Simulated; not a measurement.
# VCl2, BLYP with spin-orbit coupling: a self-consistent calculation at fixed positions

Program: an electronic-structure code (development build), plane waves with its own PAW datasets. The cell is strained, with displaced atoms. It was generated, and needn't be a real material.

## Input

Lengths are in Å, energies in eV and positions fractional. Keys for the starting density, mixing and convergence are left out.

```yaml
crystal:
  lattice:
    - [1.660615, 3.074016, 0.0163]
    - [-1.745397, 3.122965, 0.02911]
    - [-0.020745, 0.042457, 5.83629]
  atoms:
    - { symbol: V, position: [0.997634, 0.034344, 0.992508], spin: 2, spin_axis: [0.44797, -0.42575, 0.78617] }
    - { symbol: Cl, position: [0.351735, 0.338126, 0.260001] }
    - { symbol: Cl, position: [0.653493, 0.704235, 0.731812] }
kpoints:
  mp_grid: { grid: [6, 6, 3], shift: [0.5, 0.5, 0.5] }
magnetization:
  noncollinear: true
  spin_orbit: true
scf:
  occupations: { method: gaussian, width: 0.0548 }
hamiltonian:
  pseudopotentials: { kind: paw_fr }
  xc: blyp
basis:
  ecutwfc: 420
```

## Result

- Free energy: -5091.5674 eV per cell, -1697.1891 eV per atom (its zero depends on the PAW datasets)
- Energy extrapolated to zero smearing: -5091.5674 eV per cell
- Valence electrons: 27
- k-points at the start of the run: 108
- Spin: spinor wavefunctions
- Total spin moment of the cell: about (1.3, -1.3, 2.4) μB

Electrons near each atom are the smooth valence density's integral over a sphere (radii in Å: V 1.40, Cl 1.28). The spheres may overlap, only waves up to 11 Å⁻¹ are summed, and the values aren't ionic charges. The spin moments are the program's own, under a smooth weight round each atom that overlaps its neighbours', so an atom can show some of a neighbour's spin and they needn't add up to the total.

| Atom | Electrons | Spin moment (x, y, z), μB |
|---|---|---|
| V 1 | 11.94 | 1.07, -1.01, 1.88 |
| Cl 2 | 6.26 | 0.03, -0.03, 0.05 |
| Cl 3 | 6.27 | 0.03, -0.03, 0.06 |

Long-wave Fourier components of the smooth valence density, as the integral over the cell of the density times exp(-iG·r), in electrons:

| h k l | d, Å | Re | Im |
|---|---|---|---|
| 0 0 1 | 5.836 | 10.2 | 0.49 |
| 1 1 0 | 3.097 | 4.74 | -1.16 |
| 0 1 0 | 3.020 | 5.35 | -1.42 |
| 1 0 0 | 2.949 | 4.26 | 0.19 |
| 0 0 2 | 2.918 | 1.55 | 0.44 |
| 1 1 1 | 2.752 | 13.3 | -1.90 |
| 1 1 -1 | 2.720 | 2.67 | -1.06 |
| 0 1 1 | 2.697 | 2.45 | -0.75 |
| 0 1 -1 | 2.668 | 12.9 | -2.87 |
| 1 0 1 | 2.633 | 3.25 | 0.44 |
| 1 0 -1 | 2.631 | 12.4 | -0.45 |
| 1 1 2 | 2.139 | 7.56 | -0.80 |
| 0 1 2 | 2.112 | 7.97 | -0.91 |
| 1 1 -2 | 2.109 | 7.98 | -2.22 |

This state isn't known to be the ground state.
